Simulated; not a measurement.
# Sm2Zn2Sn4, PBE +U: a self-consistent calculation at fixed positions

Program: an electronic-structure code (development build), plane waves with its own PAW datasets. The cell is a known structure type with other elements put in, at an estimated volume. It was generated, and needn't be a real material.

## Input

Lengths are in Å, energies in eV and positions fractional. Keys for the starting density, mixing and convergence are left out.

```yaml
crystal:
  lattice:
    - [4.22924865, 0.0, 0.0]
    - [2.11462483, -10.84280562, 0.0]
    - [0.0, 0.0, -4.25202051]
  atoms:
    - { symbol: Sm, position: [0.13863, 0.72274, 0.75], spin: 5.0 }
    - { symbol: Sm, position: [0.86137, 0.27726, 0.25], spin: 5.0 }
    - { symbol: Zn, position: [0.1538, 0.0, 0.0] }
    - { symbol: Zn, position: [0.8462, 0.0, 0.5] }
    - { symbol: Sn, position: [0.40698, 0.18604, 0.75] }
    - { symbol: Sn, position: [0.59302, 0.81396, 0.25] }
    - { symbol: Sn, position: [0.75016, 0.49968, 0.75] }
    - { symbol: Sn, position: [0.24984, 0.50032, 0.25] }
kpoints:
  mp_grid: { grid: [4, 2, 4], shift: [0.0, 0.5, 0.0] }
magnetization:
  spin_polarized: true
scf:
  occupations: { method: fermi_dirac }
hamiltonian:
  pseudopotentials: { kind: paw }
  xc: pbe
  hubbard: { projectors: atomic, sites: [{ species: Sm, l: f, u_eff: 4.91 }] }
basis:
  ecutwfc: 420
```

## Result

- Free energy: -47223.4082 eV per cell, -5902.9260 eV per atom (its zero depends on the PAW datasets)
- Energy extrapolated to zero smearing: -47223.2979 eV per cell
- Valence electrons: 112
- k-points at the start of the run: 16 (the crystal's symmetry wasn't imposed)
- Spin: collinear
- Total spin moment of the cell: about 12.7 μB

Electrons near each atom are the smooth valence density's integral over a sphere (radii in Å: Sm 1.40, Zn 1.40, Sn 1.40). The spheres may overlap, only waves up to 11 Å⁻¹ are summed, and the values aren't ionic charges. The spin moments are the program's own, from other spheres that don't overlap.

| Atom | Electrons | Spin moment, μB |
|---|---|---|
| Sm 1 | 13.93 | 5.84 |
| Sm 2 | 13.93 | 5.84 |
| Zn 3 | 11.31 | 0.01 |
| Zn 4 | 11.31 | 0.01 |
| Sn 5 | 12.28 | 0.03 |
| Sn 6 | 12.28 | 0.03 |
| Sn 7 | 12.33 | 0.04 |
| Sn 8 | 12.33 | 0.04 |

Long-wave Fourier components of the smooth valence density, as its integral over the cell times exp(-iG·r), in electrons:

| h k l | d, Å | Re | Im |
|---|---|---|---|
| 0 1 0 | 10.843 | 1.83 | 0.00 |
| 0 2 0 | 5.421 | 3.86 | 0.00 |
| 1 1 0 | 4.151 | 8.55 | 0.00 |
| 1 0 0 | 4.151 | 8.55 | 0.00 |
| 0 1 1 | 3.958 | -3.21 | 0.00 |
| 0 1 -1 | 3.958 | 3.21 | 0.00 |
| 1 2 0 | 3.650 | -3.94 | 0.00 |
| 1 -1 0 | 3.650 | -3.94 | 0.00 |
| 0 3 0 | 3.614 | -7.67 | 0.00 |
| 0 2 1 | 3.346 | 19.2 | 0.00 |
| 0 2 -1 | 3.346 | -19.2 | 0.00 |
| 1 3 0 | 3.028 | 19.5 | 0.00 |
| 1 -2 0 | 3.028 | 19.5 | 0.00 |
| 1 1 1 | 2.970 | -6.03 | -13.8 |

This state isn't known to be the ground state. An open f shell has many self-consistent states, and a run often ends in a higher one.
